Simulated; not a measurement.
# Si2HIr2, PBE with spin-orbit coupling: a self-consistent calculation at fixed positions

Program: an electronic-structure code (development build), plane waves with its own PAW datasets. The cell is a known structure type with other elements put in, at an estimated volume. It was generated, and needn't be a real material.

## Input

Lengths are in Å, energies in eV and positions fractional. Keys for the starting density, mixing and convergence are left out.

```yaml
crystal:
  lattice:
    - [0.0, 3.84004136, 0.0]
    - [3.84004136, 0.0, 0.0]
    - [1.92002017, 1.92002017, -4.47072782]
  atoms:
    - { symbol: Si, position: [0.368, 0.368, 0.264] }
    - { symbol: Si, position: [0.632, 0.632, 0.736] }
    - { symbol: H, position: [0.0, 0.0, 0.0] }
    - { symbol: Ir, position: [0.75, 0.25, 0.5], spin: 1, spin_axis: [0.36707, 0.36707, -0.85471] }
    - { symbol: Ir, position: [0.25, 0.75, 0.5], spin: 1, spin_axis: [0.36707, 0.36707, -0.85471] }
kpoints:
  mp_grid: { grid: [5, 5, 4], shift: [0.5, 0.5, 0.5] }
magnetization:
  noncollinear: true
  spin_orbit: true
scf:
  occupations: { method: fermi_dirac }
hamiltonian:
  pseudopotentials: { kind: paw_fr }
  xc: pbe
basis:
  ecutwfc: 420
```

## Result

- Free energy: -25219.2261 eV per cell, -5043.8452 eV per atom (its zero depends on the PAW datasets)
- Energy extrapolated to zero smearing: -25219.2128 eV per cell
- Valence electrons: 43
- k-points at the start of the run: 30
- Spin: spinor wavefunctions
- Total spin moment of the cell: about (0.2, 0.2, -0.6) μB

Electrons near each atom are the smooth valence density's integral over a sphere (radii in Å: Si 1.40, H 0.66, Ir 1.40). The spheres may overlap, only waves up to 11 Å⁻¹ are summed, and the values aren't ionic charges. The spin moments are the program's own, under a smooth weight round each atom that overlaps its neighbours', so an atom can show some of a neighbour's spin and they needn't add up to the total.

| Atom | Electrons | Spin moment (x, y, z), μB |
|---|---|---|
| Si 1 | 5.05 | 0.01, 0.01, -0.01 |
| Si 2 | 5.05 | 0.01, 0.01, -0.01 |
| H 3 | 0.47 | 0.17, 0.17, -0.38 |
| Ir 4 | 16.84 | 0.02, 0.02, -0.05 |
| Ir 5 | 16.84 | 0.02, 0.02, -0.05 |

Long-wave Fourier components of the smooth valence density, as its integral over the cell times exp(-iG·r), in electrons:

| h k l | d, Å | Re | Im |
|---|---|---|---|
| 0 0 1 | 4.471 | -26.0 | 0.00 |
| 0 1 0 | 3.528 | -1.45 | 0.00 |
| 1 0 0 | 3.528 | -1.45 | 0.00 |
| 0 1 1 | 3.528 | -1.45 | 0.00 |
| 1 0 1 | 3.528 | -1.45 | 0.00 |
| 1 -1 0 | 2.715 | -15.7 | 0.00 |
| 1 1 1 | 2.715 | -15.7 | 0.00 |
| 0 1 -1 | 2.354 | 1.24 | 0.00 |
| 1 0 -1 | 2.354 | 1.24 | 0.00 |
| 0 1 2 | 2.354 | 1.24 | 0.00 |
| 1 0 2 | 2.354 | 1.24 | 0.00 |
| 1 1 0 | 2.321 | 14.9 | 0.00 |
| 1 -1 1 | 2.321 | 14.9 | 0.00 |
| 1 -1 -1 | 2.321 | 14.9 | 0.00 |

This state isn't known to be the ground state.
